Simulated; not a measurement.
# Ru2As4, PBE: a self-consistent calculation at fixed positions

Program: an electronic-structure code (development build), plane waves with its own PAW datasets. The cell matches entry 9009914 of the Crystallography Open Database, at 1.006 times its volume per atom.

## Input

Lengths are in Å, energies in eV and positions fractional. Keys for the starting density, mixing and convergence are left out.

```yaml
crystal:
  lattice:
    - [5.437882, 0.0, 0.0]
    - [0.0, 6.194772, 0.0]
    - [0.0, 0.0, 2.973959]
  atoms:
    - { symbol: Ru, position: [0.0, 0.0, 0.0] }
    - { symbol: Ru, position: [0.5, 0.5, 0.5] }
    - { symbol: As, position: [0.17, 0.3666, 0.0] }
    - { symbol: As, position: [0.83, 0.6334, 0.0] }
    - { symbol: As, position: [0.67, 0.1334, 0.5] }
    - { symbol: As, position: [0.33, 0.8666, 0.5] }
kpoints:
  mp_grid: { grid: [4, 3, 6], shift: [0.5, 0.0, 0.0] }
magnetization:
  spin_polarized: false
scf:
  occupations: { method: cold, width: 0.0857 }
  lower_state_search: "off"
hamiltonian:
  pseudopotentials: { kind: paw }
  xc: pbe
basis:
  ecutwfc: 420
```

## Result

- Free energy: -31184.1707 eV per cell, -5197.3618 eV per atom (its zero depends on the PAW datasets)
- Energy extrapolated to zero smearing: -31184.1707 eV per cell
- Valence electrons: 92
- k-points at the start of the run: 16
- Spin: not polarised

Electrons near each atom are the smooth valence density's integral over a sphere (radii in Å: Ru 1.40, As 1.40). The spheres may overlap, only waves up to 11 Å⁻¹ are summed, and the values aren't ionic charges.

| Atom | Electrons |
|---|---|
| Ru 1 | 15.48 |
| Ru 2 | 15.48 |
| As 3 | 14.29 |
| As 4 | 14.29 |
| As 5 | 14.29 |
| As 6 | 14.29 |

Long-wave Fourier components of the smooth valence density, as its integral over the cell times exp(-iG·r), in electrons:

| h k l | d, Å | Re | Im |
|---|---|---|---|
| 1 1 0 | 4.087 | 8.88 | 0.00 |
| 1 -1 0 | 4.087 | 8.88 | 0.00 |
| 0 2 0 | 3.097 | 15.5 | 0.00 |
| 2 0 0 | 2.719 | -2.59 | 0.00 |
| 1 2 0 | 2.691 | 32.2 | 0.00 |
| 1 -2 0 | 2.691 | -32.2 | 0.00 |
| 0 1 1 | 2.681 | -7.50 | 0.00 |
| 0 1 -1 | 2.681 | -7.50 | 0.00 |
| 1 0 1 | 2.609 | 34.4 | 0.00 |
| 1 0 -1 | 2.609 | 34.4 | 0.00 |
| 2 1 0 | 2.490 | -22.0 | 0.00 |
| 2 -1 0 | 2.490 | 22.0 | 0.00 |
| 1 1 1 | 2.405 | -22.1 | 0.00 |
| 1 1 -1 | 2.405 | -22.1 | 0.00 |

This state isn't known to be the ground state.
